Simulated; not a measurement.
# Ni2Si2Yb, PBE: a self-consistent calculation at fixed positions

Program: an electronic-structure code (development build), plane waves with its own PAW datasets. The cell is strained, with displaced atoms. It was generated, and needn't be a real material.

## Input

Lengths are in Å, energies in eV and positions fractional. Keys for the starting density, mixing and convergence are left out.

```yaml
crystal:
  lattice:
    - [0.019076, 4.004901, -0.007592]
    - [3.98905, 0.019076, -0.050867]
    - [2.066101, 2.021247, -4.878146]
  atoms:
    - { symbol: Ni, position: [0.768633, 0.24627, 0.504201], spin: 2, spin_axis: [0.36438, 0.35647, -0.86032] }
    - { symbol: Ni, position: [0.230804, 0.726102, 0.525928], spin: -2, spin_axis: [0.36438, 0.35647, -0.86032] }
    - { symbol: Si, position: [0.377596, 0.40051, 0.247062] }
    - { symbol: Si, position: [0.613153, 0.613052, 0.761413] }
    - { symbol: Yb, position: [0.992517, 0.967538, 0.011384], spin: 1, spin_axis: [0.36438, 0.35647, -0.86032] }
kpoints:
  mp_grid: { grid: [5, 5, 4], shift: [0.0, 0.5, 0.0] }
magnetization:
  noncollinear: true
  spin_orbit: false
scf:
  occupations: { method: gaussian, width: 0.0336 }
hamiltonian:
  pseudopotentials: { kind: paw }
  xc: pbe
basis:
  ecutwfc: 420
```

## Result

- Free energy: -26749.5111 eV per cell, -5349.9022 eV per atom (its zero depends on the PAW datasets)
- Energy extrapolated to zero smearing: -26749.5094 eV per cell
- Valence electrons: 68
- k-points at the start of the run: 51
- Spin: spinor wavefunctions, with every site's spin moment under 0.01 μB

Electrons near each atom are the smooth valence density's integral over a sphere (radii in Å: Ni 1.38, Si 1.40, Yb 1.40). The spheres may overlap, only waves up to 11 Å⁻¹ are summed, and the values aren't ionic charges.

| Atom | Electrons |
|---|---|
| Ni 1 | 17.83 |
| Ni 2 | 17.84 |
| Si 3 | 3.66 |
| Si 4 | 3.71 |
| Yb 5 | 22.08 |

Long-wave Fourier components of the smooth valence density, as its integral over the cell times exp(-iG·r), in electrons:

| h k l | d, Å | Re | Im |
|---|---|---|---|
| 0 0 1 | 4.848 | -11.4 | 1.57 |
| 0 1 1 | 3.722 | 15.8 | 2.61 |
| 1 0 1 | 3.706 | 14.3 | -0.32 |
| 1 0 0 | 3.697 | 19.3 | 0.79 |
| 0 1 0 | 3.655 | 13.3 | 3.67 |
| 1 1 1 | 2.839 | -8.94 | 2.92 |
| 1 -1 0 | 2.812 | -8.94 | -0.07 |
| 0 1 2 | 2.543 | 17.3 | 0.62 |
| 1 0 2 | 2.519 | 14.8 | -1.33 |
| 1 0 -1 | 2.511 | 10.6 | 1.32 |
| 0 1 -1 | 2.480 | 17.6 | 4.49 |
| 1 1 2 | 2.473 | 38.5 | -0.90 |
| 1 -1 -1 | 2.449 | 38.3 | -1.00 |
| 1 1 0 | 2.428 | 37.5 | 5.61 |

This state isn't known to be the ground state.
